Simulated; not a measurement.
# Sn2Ni2Tm, PBE: a self-consistent calculation at fixed positions

Program: an electronic-structure code (development build), plane waves with its own PAW datasets. The cell is a known structure type with other elements put in, then strained and with its atoms displaced. It was generated, and needn't be a real material.

## Input

Lengths are in Å, energies in eV and positions fractional. Keys for the starting density, mixing and convergence are left out.

```yaml
crystal:
  lattice:
    - [-0.030518, 4.322867, -0.004215]
    - [4.29547, -0.030518, -0.058581]
    - [2.202191, 2.151191, -5.309796]
  atoms:
    - { symbol: Sn, position: [0.385757, 0.371885, 0.259723] }
    - { symbol: Sn, position: [0.623748, 0.630207, 0.744689] }
    - { symbol: Ni, position: [0.249418, 0.726452, 0.5148] }
    - { symbol: Ni, position: [0.740451, 0.227753, 0.482067] }
    - { symbol: Tm, position: [0.987369, 0.00496, 0.001562] }
kpoints:
  mp_grid: { grid: [5, 5, 4], shift: [0.5, 0.5, 0.0] }
magnetization:
  spin_polarized: false
scf:
  occupations: { method: fermi_dirac }
  lower_state_search: "off"
hamiltonian:
  pseudopotentials: { kind: paw }
  xc: pbe
basis:
  ecutwfc: 420
```

## Result

- Free energy: -36640.8667 eV per cell, -7328.1733 eV per atom (its zero depends on the PAW datasets)
- Energy extrapolated to zero smearing: -36640.6277 eV per cell
- Valence electrons: 87
- k-points at the start of the run: 51
- Spin: not polarised

Electrons near each atom are the smooth valence density's integral over a sphere (radii in Å: Sn 1.40, Ni 1.38, Tm 1.40). The spheres may overlap, only waves up to 11 Å⁻¹ are summed, and the values aren't ionic charges.

| Atom | Electrons |
|---|---|
| Sn 1 | 12.59 |
| Sn 2 | 12.56 |
| Ni 3 | 17.73 |
| Ni 4 | 17.78 |
| Tm 5 | 20.80 |

Long-wave Fourier components of the smooth valence density, as its integral over the cell times exp(-iG·r), in electrons:

| h k l | d, Å | Re | Im |
|---|---|---|---|
| 0 0 1 | 5.277 | -13.8 | -0.50 |
| 0 1 1 | 4.015 | 1.18 | -0.93 |
| 1 0 1 | 4.003 | 9.13 | 2.00 |
| 1 0 0 | 3.997 | 2.45 | 1.86 |
| 0 1 0 | 3.941 | 4.13 | -0.50 |
| 1 -1 0 | 3.068 | 5.04 | 4.47 |
| 1 1 1 | 3.025 | 5.47 | -5.26 |
| 0 1 2 | 2.758 | 31.5 | -0.31 |
| 1 0 2 | 2.732 | 20.7 | -0.11 |
| 1 0 -1 | 2.726 | 23.5 | 1.11 |
| 0 1 -1 | 2.686 | 28.6 | 0.13 |
| 1 -1 -1 | 2.673 | 40.2 | -1.36 |
| 1 1 2 | 2.648 | 37.4 | 5.37 |
| 0 0 2 | 2.639 | 25.0 | 0.61 |

This state isn't known to be the ground state.
